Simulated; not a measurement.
# PrO3Ba, r2SCAN +U with spin-orbit coupling: a self-consistent calculation at fixed positions

Program: an electronic-structure code (development build), plane waves with its own PAW datasets. The cell is a known structure type with other elements put in, at an estimated volume. It was generated, and needn't be a real material.

## Input

Lengths are in Å, energies in eV and positions fractional. Keys for the starting density, mixing and convergence are left out.

```yaml
crystal:
  lattice:
    - [4.54534741, 0.0, 0.0]
    - [0.0, 4.54534741, 0.0]
    - [0.0, 0.0, 4.54534741]
  atoms:
    - { symbol: Pr, position: [0.0, 0.0, 0.0] }
    - { symbol: O, position: [0.5, 0.0, 0.0] }
    - { symbol: O, position: [0.0, 0.5, 0.0] }
    - { symbol: O, position: [0.0, 0.0, 0.5] }
    - { symbol: Ba, position: [0.5, 0.5, 0.5] }
kpoints:
  mp_grid: { grid: [4, 4, 4], shift: [0.0, 0.0, 0.0] }
magnetization:
  noncollinear: true
  spin_orbit: true
scf:
  occupations: { method: fermi_dirac }
hamiltonian:
  pseudopotentials: { kind: paw_fr }
  xc: r2scan
  hubbard:
    projectors: all-electron-ortho-atomic
    sites: [{ species: Pr, l: f, u_eff: 5.38 }]
basis:
  ecutwfc: 500
```

## Result

- Free energy: -14594.4558 eV per cell, -2918.8912 eV per atom (its zero depends on the PAW datasets)
- Energy extrapolated to zero smearing: -14594.4304 eV per cell
- Valence electrons: 41
- k-points at the start of the run: 36 (the crystal's symmetry wasn't imposed)
- Spin: spinor wavefunctions, with every site's spin moment under 0.01 μB

Electrons near each atom are the smooth valence density's integral over a sphere (radii in Å: Pr 1.40, O 0.95, Ba 1.40). The spheres may overlap, only waves up to 11 Å⁻¹ are summed, and the values aren't ionic charges.

| Atom | Electrons |
|---|---|
| Pr 1 | 10.49 |
| O 2 | 5.64 |
| O 3 | 5.64 |
| O 4 | 5.64 |
| Ba 5 | 7.26 |

Eigenvalues of the Hubbard occupation matrices (spin and orbital together):

- Pr 1 4f: 0.00 0.00 0.02 0.02 0.02 0.02 0.02 0.02 0.06 0.06 0.07 0.07 0.77 0.77

Long-wave Fourier components of the smooth valence density, as the integral over the cell of the density times exp(-iG·r), in electrons:

| h k l | d, Å | Re | Im |
|---|---|---|---|
| 0 0 1 | 4.545 | 8.12 | 0.00 |
| 0 1 0 | 4.545 | 8.12 | 0.00 |
| 1 0 0 | 4.545 | 8.12 | 0.00 |
| 0 1 1 | 3.214 | 5.08 | 0.00 |
| 0 1 -1 | 3.214 | 5.05 | 0.00 |
| 1 0 1 | 3.214 | 5.08 | 0.00 |
| 1 0 -1 | 3.214 | 5.05 | 0.00 |
| 1 1 0 | 3.214 | 5.05 | 0.00 |
| 1 -1 0 | 3.214 | 5.08 | 0.00 |
| 1 1 1 | 2.624 | -10.5 | 0.00 |
| 1 1 -1 | 2.624 | -10.5 | 0.00 |
| 1 -1 1 | 2.624 | -10.5 | 0.00 |
| 1 -1 -1 | 2.624 | -10.5 | 0.00 |
| 0 0 2 | 2.273 | 15.7 | 0.00 |

A later search on this cell and these settings reached a state 307 meV per atom lower, so the state above isn't the ground state. An open f shell has many self-consistent states, and a run often ends in a higher one.
